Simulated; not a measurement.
# Sb4S4As4, r2SCAN: a self-consistent calculation at fixed positions

Program: an electronic-structure code (development build), plane waves with its own PAW datasets. The cell is a known structure type with other elements put in, at an estimated volume, with no exact symmetry. It was generated, and needn't be a real material.

## Input

Lengths are in Å, energies in eV and positions fractional. Keys for the starting density, mixing and convergence are left out.

```yaml
crystal:
  lattice:
    - [7.5583367, -0.07879766, -0.08300776]
    - [-0.09530387, 9.0640539, -0.11907313]
    - [-0.04150388, -0.04922558, 3.75012818]
  atoms:
    - { symbol: Sb, position: [0.134836, 0.139005, 0.297338] }
    - { symbol: Sb, position: [0.858585, 0.866404, 0.721594] }
    - { symbol: Sb, position: [0.647672, 0.371615, 0.223563] }
    - { symbol: Sb, position: [0.352112, 0.648285, 0.779588] }
    - { symbol: S, position: [0.789703, 0.028517, 0.26648] }
    - { symbol: S, position: [0.20247, 0.959444, 0.75267] }
    - { symbol: S, position: [0.29831, 0.450992, 0.222172] }
    - { symbol: S, position: [0.708685, 0.531091, 0.745679] }
    - { symbol: As, position: [0.468597, 0.824483, 0.254038] }
    - { symbol: As, position: [0.515043, 0.175751, 0.748974] }
    - { symbol: As, position: [0.97402, 0.679122, 0.248989] }
    - { symbol: As, position: [0.009172, 0.319085, 0.723539] }
kpoints:
  mp_grid: { grid: [3, 2, 5], shift: [0.0, 0.0, 0.0] }
magnetization:
  spin_polarized: false
scf:
  occupations: { method: fermi_dirac }
  lower_state_search: "off"
hamiltonian:
  pseudopotentials: { kind: paw }
  xc: r2scan
basis:
  ecutwfc: 500
```

## Result

- Free energy: -49071.1207 eV per cell, -4089.2601 eV per atom (its zero depends on the PAW datasets)
- Energy extrapolated to zero smearing: -49070.9733 eV per cell
- Valence electrons: 144
- k-points at the start of the run: 16
- Spin: not polarised

Electrons near each atom are the smooth valence density's integral over a sphere (radii in Å: Sb 1.40, S 1.32, As 1.40). The spheres may overlap, only waves up to 11 Å⁻¹ are summed, and the values aren't ionic charges.

| Atom | Electrons |
|---|---|
| Sb 1 | 13.14 |
| Sb 2 | 13.19 |
| Sb 3 | 13.16 |
| Sb 4 | 13.10 |
| S 5 | 5.42 |
| S 6 | 5.36 |
| S 7 | 5.28 |
| S 8 | 5.44 |
| As 9 | 13.98 |
| As 10 | 13.83 |
| As 11 | 13.89 |
| As 12 | 13.94 |

Long-wave Fourier components of the smooth valence density, as its integral over the cell times exp(-iG·r), in electrons:

| h k l | d, Å | Re | Im |
|---|---|---|---|
| 0 1 0 | 9.060 | 1.09 | 0.54 |
| 1 0 0 | 7.556 | 1.32 | 0.50 |
| 1 -1 0 | 5.865 | 1.12 | -0.98 |
| 1 1 0 | 5.743 | 3.77 | -2.48 |
| 0 2 0 | 4.530 | -22.8 | 1.81 |
| 1 -2 0 | 3.922 | 20.6 | 3.73 |
| 1 2 0 | 3.849 | -22.2 | 2.60 |
| 2 0 0 | 3.778 | 22.7 | 4.43 |
| 0 0 1 | 3.748 | -3.22 | 0.14 |
| 2 -1 0 | 3.514 | 39.3 | 2.45 |
| 0 1 -1 | 3.497 | -12.4 | 1.28 |
| 2 1 0 | 3.461 | -35.5 | -1.18 |
| 0 1 1 | 3.432 | 1.81 | 3.87 |
| 1 0 -1 | 3.388 | -6.75 | -0.18 |

This state isn't known to be the ground state.
